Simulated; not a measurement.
# Pr2Pt4, HSE06: a self-consistent calculation at fixed positions

Program: an electronic-structure code (development build), plane waves with its own PAW datasets. The cell matches entry 1538203 of the Crystallography Open Database, at 0.990 times its volume per atom.

## Input

Lengths are in Å, energies in eV and positions fractional. Keys for the starting density, mixing and convergence are left out.

```yaml
crystal:
  lattice:
    - [0.0, 3.84180798, 3.84180798]
    - [3.84180798, 0.0, 3.84180798]
    - [3.84180798, 3.84180798, 0.0]
  atoms:
    - { symbol: Pr, position: [0.0, 0.0, 0.0], spin: 2.0 }
    - { symbol: Pr, position: [0.25, 0.25, 0.25], spin: 2.0 }
    - { symbol: Pt, position: [0.625, 0.625, 0.625] }
    - { symbol: Pt, position: [0.125, 0.625, 0.625] }
    - { symbol: Pt, position: [0.625, 0.625, 0.125] }
    - { symbol: Pt, position: [0.625, 0.125, 0.625] }
kpoints:
  mp_grid: { grid: [4, 4, 4], shift: [0, 0, 0] }
magnetization:
  spin_polarized: true
scf:
  occupations: { method: fermi_dirac, width: 0.015 }
hamiltonian:
  pseudopotentials: { kind: paw }
  xc: hse06
basis:
  ecutwfc: 420
```

## Result

- Free energy: -63983.0374 eV per cell, -10663.8396 eV per atom (its zero depends on the PAW datasets)
- Energy extrapolated to zero smearing: -63983.0363 eV per cell
- Valence electrons: 98
- k-points at the start of the run: 8
- Spin: collinear
- Total spin moment of the cell: about 4.7 μB

Electrons near each atom are the smooth valence density's integral over a sphere (radii in Å: Pr 1.40, Pt 1.40). The spheres may overlap, only waves up to 11 Å⁻¹ are summed, and the values aren't ionic charges. The spin moments are the program's own, from other spheres that don't overlap.

| Atom | Electrons | Spin moment, μB |
|---|---|---|
| Pr 1 | 10.44 | 2.15 |
| Pr 2 | 10.44 | 2.15 |
| Pt 3 | 17.17 | -0.02 |
| Pt 4 | 17.17 | -0.02 |
| Pt 5 | 17.17 | -0.02 |
| Pt 6 | 17.17 | -0.02 |

Long-wave Fourier components of the smooth valence density, as its integral over the cell times exp(-iG·r), in electrons:

| h k l | d, Å | Re | Im |
|---|---|---|---|
| 0 0 1 | 4.436 | -11.6 | 11.6 |
| 0 1 0 | 4.436 | -11.6 | 11.6 |
| 1 0 0 | 4.436 | -11.6 | 11.6 |
| 1 1 1 | 4.436 | -11.6 | -11.6 |
| 0 1 -1 | 2.717 | 9.41 | 0.00 |
| 1 0 -1 | 2.717 | 9.41 | 0.00 |
| 1 1 2 | 2.717 | 9.41 | 0.00 |
| 1 -1 0 | 2.717 | 9.39 | 0.00 |
| 1 2 1 | 2.717 | 9.39 | 0.00 |
| 2 1 1 | 2.717 | 9.39 | 0.00 |
| 0 1 2 | 2.317 | 14.9 | 14.9 |
| 0 2 1 | 2.317 | 14.9 | 14.9 |
| 1 0 2 | 2.317 | 14.9 | 14.9 |
| 1 1 -1 | 2.317 | 14.9 | -14.9 |

This state isn't known to be the ground state. A hybrid can settle in a wrong state on a partly filled d or f shell, so these values are doubtful.
